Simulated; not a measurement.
# Nd2Co2AlCN, r2SCAN: a self-consistent calculation at fixed positions

Program: an electronic-structure code (development build), plane waves with its own PAW datasets. The cell is a crystal's, with a point defect. It was generated, and needn't be a real material.

## Input

Lengths are in Å, energies in eV and positions fractional. Keys for the starting density, mixing and convergence are left out.

```yaml
crystal:
  lattice:
    - [-2.332352, 3.153637, 4.529605]
    - [4.454335, -0.027503, -0.079382]
    - [2.291513, 3.129063, -4.531641]
  atoms:
    - { symbol: Nd, position: [0.257543, 0.736443, 0.842193] }
    - { symbol: Nd, position: [0.786996, 0.28049, 0.208157] }
    - { symbol: Co, position: [0.289032, 0.064121, 0.303852] }
    - { symbol: Co, position: [0.721924, 0.948884, 0.734107] }
    - { symbol: Al, position: [0.501575, 0.56163, 0.443968] }
    - { symbol: C, position: [0.028389, 0.011479, 0.009158] }
    - { symbol: "N", position: [0.418816, 0.383222, 0.737291] }
kpoints:
  mp_grid: { grid: [4, 5, 4], shift: [0.5, 0.0, 0.5] }
magnetization:
  spin_polarized: false
scf:
  occupations: { method: fermi_dirac, width: 0.107 }
  lower_state_search: standard
hamiltonian:
  pseudopotentials: { kind: paw }
  xc: r2scan
total_charge: -2
basis:
  ecutwfc: 500
```

## Result

- Free energy: -26102.5735 eV per cell, -3728.9391 eV per atom (its zero depends on the PAW datasets)
- Energy extrapolated to zero smearing: -26102.1669 eV per cell
- Valence electrons: 76
- k-points at the start of the run: 40
- Spin: not polarised

Electrons near each atom are the smooth valence density's integral over a sphere (radii in Å: Nd 1.40, Co 1.39, Al 1.40, C 1.06, N 1.02). The spheres may overlap, only waves up to 11 Å⁻¹ are summed, and the values aren't ionic charges.

| Atom | Electrons |
|---|---|
| Nd 1 | 11.69 |
| Nd 2 | 11.66 |
| Co 3 | 17.28 |
| Co 4 | 17.05 |
| Al 5 | 2.87 |
| C 6 | 3.88 |
| N 7 | 4.87 |

Long-wave Fourier components of the smooth valence density, as its integral over the cell times exp(-iG·r), in electrons:

| h k l | d, Å | Re | Im |
|---|---|---|---|
| 0 0 1 | 5.150 | 3.18 | 3.05 |
| 1 0 0 | 5.145 | -6.92 | -2.82 |
| 1 0 -1 | 4.489 | 15.5 | 5.09 |
| 1 -1 -1 | 4.048 | 20.6 | -1.20 |
| 0 1 0 | 3.931 | 23.1 | -3.51 |
| 1 -1 0 | 3.654 | -4.35 | 0.62 |
| 0 1 1 | 3.611 | -23.4 | 2.56 |
| 1 0 1 | 3.141 | -5.73 | -3.61 |
| 2 -1 -1 | 2.876 | 16.9 | 2.39 |
| 1 -1 -2 | 2.856 | -5.47 | -0.25 |
| 0 1 -1 | 2.794 | 13.9 | 3.67 |
| 1 1 0 | 2.773 | 1.60 | 1.37 |
| 1 0 -2 | 2.703 | -9.42 | -1.39 |
| 2 0 -1 | 2.701 | -6.80 | -1.78 |

This state isn't known to be the ground state.
